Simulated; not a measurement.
# As2Mg2Be2, r2SCAN: a self-consistent calculation at fixed positions

Program: an electronic-structure code (development build), plane waves with its own PAW datasets. The cell is a known structure type with other elements put in, at an estimated volume. It was generated, and needn't be a real material.

## Input

Lengths are in Å, energies in eV and positions fractional. Keys for the starting density, mixing and convergence are left out.

```yaml
crystal:
  lattice:
    - [3.820594, 0.0, 0.0]
    - [0.0, 3.820594, 0.0]
    - [0.0, 0.0, 6.337763]
  atoms:
    - { symbol: As, position: [0.0, 0.5, 0.7783] }
    - { symbol: As, position: [0.5, 0.0, 0.2217] }
    - { symbol: Mg, position: [0.0, 0.5, 0.353] }
    - { symbol: Mg, position: [0.5, 0.0, 0.647] }
    - { symbol: Be, position: [0.0, 0.0, 0.0] }
    - { symbol: Be, position: [0.5, 0.5, 0.0] }
kpoints:
  mp_grid: { grid: [5, 5, 3], shift: [0.5, 0.5, 0.0] }
magnetization:
  spin_polarized: false
scf:
  occupations: { method: fermi_dirac }
  lower_state_search: "off"
hamiltonian:
  pseudopotentials: { kind: paw }
  xc: r2scan
basis:
  ecutwfc: 500
```

## Result

- Free energy: -13769.1968 eV per cell, -2294.8661 eV per atom (its zero depends on the PAW datasets)
- Energy extrapolated to zero smearing: -13769.1567 eV per cell
- Valence electrons: 54
- k-points at the start of the run: 12
- Spin: not polarised

Electrons near each atom are the smooth valence density's integral over a sphere (radii in Å: As 1.40, Mg 1.40, Be 1.31). The spheres may overlap, only waves up to 11 Å⁻¹ are summed, and the values aren't ionic charges.

| Atom | Electrons |
|---|---|
| As 1 | 14.36 |
| As 2 | 14.36 |
| Mg 3 | 8.96 |
| Mg 4 | 8.96 |
| Be 5 | 1.92 |
| Be 6 | 1.92 |

Long-wave Fourier components of the smooth valence density, as its integral over the cell times exp(-iG·r), in electrons:

| h k l | d, Å | Re | Im |
|---|---|---|---|
| 0 0 1 | 6.338 | -3.04 | 0.00 |
| 0 1 1 | 3.272 | 0.00 | -9.28 |
| 0 1 -1 | 3.272 | 0.00 | 9.28 |
| 1 0 1 | 3.272 | 0.00 | 9.28 |
| 1 0 -1 | 3.272 | 0.00 | -9.28 |
| 0 0 2 | 3.169 | -22.3 | 0.00 |
| 1 1 0 | 2.702 | -31.5 | 0.00 |
| 1 -1 0 | 2.702 | -31.5 | 0.00 |
| 1 1 1 | 2.485 | 5.17 | 0.00 |
| 1 1 -1 | 2.485 | 5.17 | 0.00 |
| 1 -1 1 | 2.485 | 5.17 | 0.00 |
| 1 -1 -1 | 2.485 | 5.17 | 0.00 |
| 0 1 2 | 2.439 | 0.00 | -18.2 |
| 0 1 -2 | 2.439 | 0.00 | 18.2 |

This state isn't known to be the ground state.
